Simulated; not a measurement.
# N2Cu3O4Cl2, r2SCAN: a self-consistent calculation at fixed positions

Program: an electronic-structure code (development build), plane waves with its own PAW datasets. The cell is a slab in vacuum. It was generated, and needn't be a real material.

## Input

Lengths are in Å, energies in eV and positions fractional. Keys for the starting density, mixing and convergence are left out.

```yaml
crystal:
  lattice:
    - [9.931996, 0.0, 0.0]
    - [-1.233098, -4.755762, 0.0]
    - [0.0, 0.0, 19.72827088]
  atoms:
    - { symbol: "N", position: [0.246509, 0.604124, 0.43314259], spin: 0.0 }
    - { symbol: "N", position: [0.609773, 0.292868, 0.44648883], spin: 0.0 }
    - { symbol: Cu, position: [0.93267, 0.437304, 0.4416231], spin: 1.0 }
    - { symbol: Cu, position: [0.770349, 0.851855, 0.52201323], spin: 1.0 }
    - { symbol: Cu, position: [0.949893, 0.971421, 0.43085378], spin: 1.0 }
    - { symbol: O, position: [0.64041, 0.051903, 0.56914622], spin: 0.0 }
    - { symbol: O, position: [0.842318, 0.143534, 0.47682401], spin: 0.0 }
    - { symbol: O, position: [0.824302, 0.681558, 0.4677142], spin: 0.0 }
    - { symbol: O, position: [0.641585, 0.576613, 0.55064016], spin: 0.0 }
    - { symbol: Cl, position: [0.331191, 0.197975, 0.48010197], spin: 0.0 }
    - { symbol: Cl, position: [0.139749, 0.549048, 0.54747941], spin: 0.0 }
kpoints:
  mp_grid: { grid: [2, 4, 1], shift: [0.0, 0.0, 0.0] }
magnetization:
  spin_polarized: true
scf:
  occupations: { method: fermi_dirac }
hamiltonian:
  pseudopotentials: { kind: paw }
  xc: r2scan
efield:
  axis: 3
  dipole_correction: true
basis:
  ecutwfc: 500
```

## Result

- Free energy: -25077.6349 eV per cell, -2279.7850 eV per atom (its zero depends on the PAW datasets)
- Energy extrapolated to zero smearing: -25077.5460 eV per cell
- Valence electrons: 105
- k-points at the start of the run: 6
- Spin: collinear
- Total spin moment of the cell: about 1.1 μB

Electrons near each atom are the smooth valence density's integral over a sphere (radii in Å: N 1.02, Cu 1.40, O 0.95, Cl 1.28). The spheres may overlap, only waves up to 11 Å⁻¹ are summed, and the values aren't ionic charges. The spin moments are the program's own, from other spheres that don't overlap.

| Atom | Electrons | Spin moment, μB |
|---|---|---|
| N 1 | 4.05 | 2.09 |
| N 2 | 4.04 | 2.35 |
| Cu 3 | 19.43 | -0.12 |
| Cu 4 | 21.28 | -0.12 |
| Cu 5 | 19.27 | -0.18 |
| O 6 | 5.19 | -1.31 |
| O 7 | 5.94 | -0.14 |
| O 8 | 5.98 | -0.06 |
| O 9 | 5.36 | -0.97 |
| Cl 10 | 5.93 | -0.30 |
| Cl 11 | 5.97 | -0.23 |

Long-wave Fourier components of the smooth valence density, as its integral over the cell times exp(-iG·r), in electrons:

| h k l | d, Å | Re | Im |
|---|---|---|---|
| 0 0 1 | 19.728 | -98.8 | -12.1 |
| 0 0 2 | 9.864 | 81.4 | 21.7 |
| 1 0 0 | 9.614 | 32.2 | 37.9 |
| 1 0 1 | 8.643 | -28.8 | -50.0 |
| 1 0 -1 | 8.643 | -30.6 | -22.5 |
| 1 0 2 | 6.885 | 21.4 | 56.4 |
| 1 0 -2 | 6.885 | 24.6 | 6.80 |
| 0 0 3 | 6.576 | -56.7 | -26.9 |
| 1 0 3 | 5.428 | -11.6 | -55.9 |
| 1 0 -3 | 5.428 | -15.2 | 6.33 |
| 0 0 4 | 4.932 | 29.4 | 27.0 |
| 2 0 0 | 4.807 | -6.07 | 20.7 |
| 1 -1 0 | 4.764 | 11.2 | 9.82 |
| 0 1 0 | 4.756 | 4.53 | 6.30 |

This state isn't known to be the ground state.
